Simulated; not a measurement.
# PdTe2, r2SCAN: a self-consistent calculation at fixed positions

Program: an electronic-structure code (development build), plane waves with its own PAW datasets. The cell matches entry 2004955 of the Crystallography Open Database, at 1.027 times its volume per atom.

## Input

Lengths are in Å, energies in eV and positions fractional. Keys for the starting density, mixing and convergence are left out.

```yaml
crystal:
  lattice:
    - [4.060034, 0.0, 0.0]
    - [-2.030017, 3.516097, 0.0]
    - [0.0, 0.0, 5.158786]
  atoms:
    - { symbol: Pd, position: [0.0, 0.0, 0.0] }
    - { symbol: Te, position: [0.3333, 0.6667, 0.26628] }
    - { symbol: Te, position: [0.6667, 0.3333, 0.73372] }
kpoints:
  mp_grid: { grid: [5, 5, 4], shift: [0.0, 0.0, 0.0] }
magnetization:
  spin_polarized: false
scf:
  occupations: { method: fermi_dirac }
  lower_state_search: "off"
hamiltonian:
  pseudopotentials: { kind: paw }
  xc: r2scan
basis:
  ecutwfc: 500
```

## Result

- Free energy: -20976.4117 eV per cell, -6992.1372 eV per atom (its zero depends on the PAW datasets)
- Energy extrapolated to zero smearing: -20976.3917 eV per cell
- Valence electrons: 50
- k-points at the start of the run: 33
- Spin: not polarised

Electrons near each atom are the smooth valence density's integral over a sphere (radii in Å: Pd 1.40, Te 1.40). The spheres may overlap, only waves up to 11 Å⁻¹ are summed, and the values aren't ionic charges.

| Atom | Electrons |
|---|---|
| Pd 1 | 17.41 |
| Te 2 | 14.06 |
| Te 3 | 14.06 |

Long-wave Fourier components of the smooth valence density, as its integral over the cell times exp(-iG·r), in electrons:

| h k l | d, Å | Re | Im |
|---|---|---|---|
| 0 0 1 | 5.159 | 12.7 | 0.00 |
| 0 1 0 | 3.516 | 2.44 | 0.00 |
| 1 0 0 | 3.516 | 2.44 | 0.00 |
| 1 -1 0 | 3.516 | 2.43 | 0.00 |
| 0 1 1 | 2.905 | 27.9 | 0.00 |
| 0 1 -1 | 2.905 | -3.40 | 0.00 |
| 1 0 1 | 2.905 | -3.40 | 0.00 |
| 1 0 -1 | 2.905 | 27.9 | 0.00 |
| 1 -1 1 | 2.905 | 27.9 | 0.00 |
| 1 -1 -1 | 2.905 | -3.39 | 0.00 |
| 0 0 2 | 2.579 | -5.71 | 0.00 |
| 0 1 2 | 2.080 | 11.7 | 0.00 |
| 0 1 -2 | 2.080 | 16.2 | 0.00 |
| 1 0 2 | 2.080 | 16.2 | 0.00 |

This state isn't known to be the ground state.
